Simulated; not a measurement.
# ScRh3B7Ca, PBE: a self-consistent calculation at fixed positions

Program: an electronic-structure code (development build), plane waves with its own PAW datasets. The cell is a stack of two films. It was generated, and needn't be a real material.

## Input

Lengths are in Å, energies in eV and positions fractional. Keys for the starting density, mixing and convergence are left out.

```yaml
crystal:
  lattice:
    - [4.194407, 0.006823, 0.002257]
    - [-0.006823, -4.204741, -0.00104]
    - [0.005049, 0.002327, 9.382829]
  atoms:
    - { symbol: Sc, position: [0.096239, 0.611288, 0.321808] }
    - { symbol: Rh, position: [0.61314, 0.541537, 0.102879] }
    - { symbol: Rh, position: [0.037996, 0.058062, 0.11165] }
    - { symbol: Rh, position: [0.580768, 0.045785, 0.30934] }
    - { symbol: B, position: [0.619868, 0.057167, 0.099395] }
    - { symbol: Ca, position: [0.270758, 0.297936, 0.819417] }
    - { symbol: B, position: [0.731404, 0.730667, 0.898432] }
    - { symbol: B, position: [0.720779, 0.752073, 0.688074] }
    - { symbol: B, position: [0.736705, 0.449559, 0.561169] }
    - { symbol: B, position: [0.699159, 0.076522, 0.567839] }
    - { symbol: B, position: [0.463026, 0.748808, 0.553147] }
    - { symbol: B, position: [0.003108, 0.78726, 0.580277] }
kpoints:
  mp_grid: { grid: [4, 4, 2], shift: [0.5, 0.5, 0.0] }
magnetization:
  spin_polarized: false
scf:
  occupations: { method: fermi_dirac }
  lower_state_search: "off"
hamiltonian:
  pseudopotentials: { kind: paw }
  xc: pbe
basis:
  ecutwfc: 420
```

## Result

- Free energy: -24251.4965 eV per cell, -2020.9580 eV per atom (its zero depends on the PAW datasets)
- Energy extrapolated to zero smearing: -24251.4137 eV per cell
- Valence electrons: 93
- k-points at the start of the run: 16
- Spin: not polarised

Electrons near each atom are the smooth valence density's integral over a sphere (radii in Å: Sc 1.40, Rh 1.40, B 1.15, Ca 1.40). The spheres may overlap, only waves up to 11 Å⁻¹ are summed, and the values aren't ionic charges.

| Atom | Electrons |
|---|---|
| Sc 1 | 9.50 |
| Rh 2 | 16.49 |
| Rh 3 | 16.60 |
| Rh 4 | 16.38 |
| B 5 | 3.77 |
| Ca 6 | 8.34 |
| B 7 | 2.47 |
| B 8 | 3.52 |
| B 9 | 3.40 |
| B 10 | 3.43 |
| B 11 | 3.27 |
| B 12 | 3.24 |

Long-wave Fourier components of the smooth valence density, as its integral over the cell times exp(-iG·r), in electrons:

| h k l | d, Å | Re | Im |
|---|---|---|---|
| 0 0 1 | 9.383 | 12.0 | -29.0 |
| 0 0 2 | 4.691 | -8.31 | -13.4 |
| 0 1 0 | 4.205 | 6.10 | -0.96 |
| 1 0 0 | 4.194 | -5.93 | 9.31 |
| 0 1 -1 | 3.838 | -4.29 | 2.98 |
| 0 1 1 | 3.836 | -0.79 | -15.3 |
| 1 0 1 | 3.831 | 9.92 | 2.04 |
| 1 0 -1 | 3.828 | -5.17 | -2.10 |
| 0 1 -2 | 3.132 | -6.93 | 3.28 |
| 0 1 2 | 3.130 | -2.21 | 3.91 |
| 1 0 2 | 3.129 | 13.5 | 0.41 |
| 0 0 3 | 3.128 | -0.29 | -9.95 |
| 1 0 -2 | 3.125 | -7.72 | 9.32 |
| 1 -1 0 | 2.974 | 9.00 | -0.27 |

This state isn't known to be the ground state.
